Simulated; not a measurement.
# RbS, a composed functional: a self-consistent calculation at fixed positions

Program: an electronic-structure code (development build), plane waves with its own PAW datasets. The cell is a known structure type with other elements put in, then strained and with its atoms displaced. It was generated, and needn't be a real material.

## Input

Lengths are in Å, energies in eV and positions fractional. Keys for the starting density, mixing and convergence are left out.

```yaml
crystal:
  lattice:
    - [0.093726, 3.035346, 3.134635]
    - [3.305865, 0.055755, 3.172605]
    - [3.296069, 3.06352, 0.065551]
  atoms:
    - { symbol: Rb, position: [0.939501, 0.084412, 0.938093] }
    - { symbol: S, position: [0.480415, 0.46076, 0.561846] }
kpoints:
  mp_grid: { grid: [5, 5, 5], shift: [0.0, 0.0, 0.0] }
magnetization:
  spin_polarized: false
scf:
  occupations: { method: cold, width: 0.2303 }
  lower_state_search: "off"
hamiltonian:
  pseudopotentials: { kind: paw }
  xc: { exchange: { rpw86: 0.52, pbe: 0.48 }, correlation: lda }
basis:
  ecutwfc: 420
```

## Result

- Free energy: -4254.7663 eV per cell, -2127.3831 eV per atom (its zero depends on the PAW datasets)
- Energy extrapolated to zero smearing: -4254.7735 eV per cell
- Valence electrons: 15
- k-points at the start of the run: 63
- Spin: not polarised

Electrons near each atom are the smooth valence density's integral over a sphere (radii in Å: Rb 1.40, S 1.32). The spheres may overlap, only waves up to 11 Å⁻¹ are summed, and the values aren't ionic charges.

| Atom | Electrons |
|---|---|
| Rb 1 | 7.57 |
| S 2 | 5.20 |

Long-wave Fourier components of the smooth valence density, as the integral over the cell of the density times exp(-iG·r), in electrons:

| h k l | d, Å | Re | Im |
|---|---|---|---|
| 1 1 1 | 3.692 | 1.49 | 1.31 |
| 0 1 0 | 3.605 | 1.06 | -3.44 |
| 0 0 1 | 3.594 | 1.53 | 3.25 |
| 1 0 0 | 3.553 | 1.28 | 1.46 |
| 0 1 1 | 3.252 | 7.50 | -1.07 |
| 1 1 0 | 3.119 | 6.98 | 0.38 |
| 1 0 1 | 3.021 | 5.80 | 2.13 |
| 1 2 1 | 2.288 | 3.76 | -0.46 |
| 1 1 2 | 2.243 | 3.23 | 0.93 |
| 1 0 -1 | 2.216 | 3.45 | 0.55 |
| 1 -1 0 | 2.184 | 2.64 | 1.69 |
| 2 1 1 | 2.179 | 3.13 | 1.47 |
| 0 1 -1 | 2.161 | 2.32 | -1.11 |
| 1 2 2 | 1.974 | 1.12 | 0.28 |

This state isn't known to be the ground state.
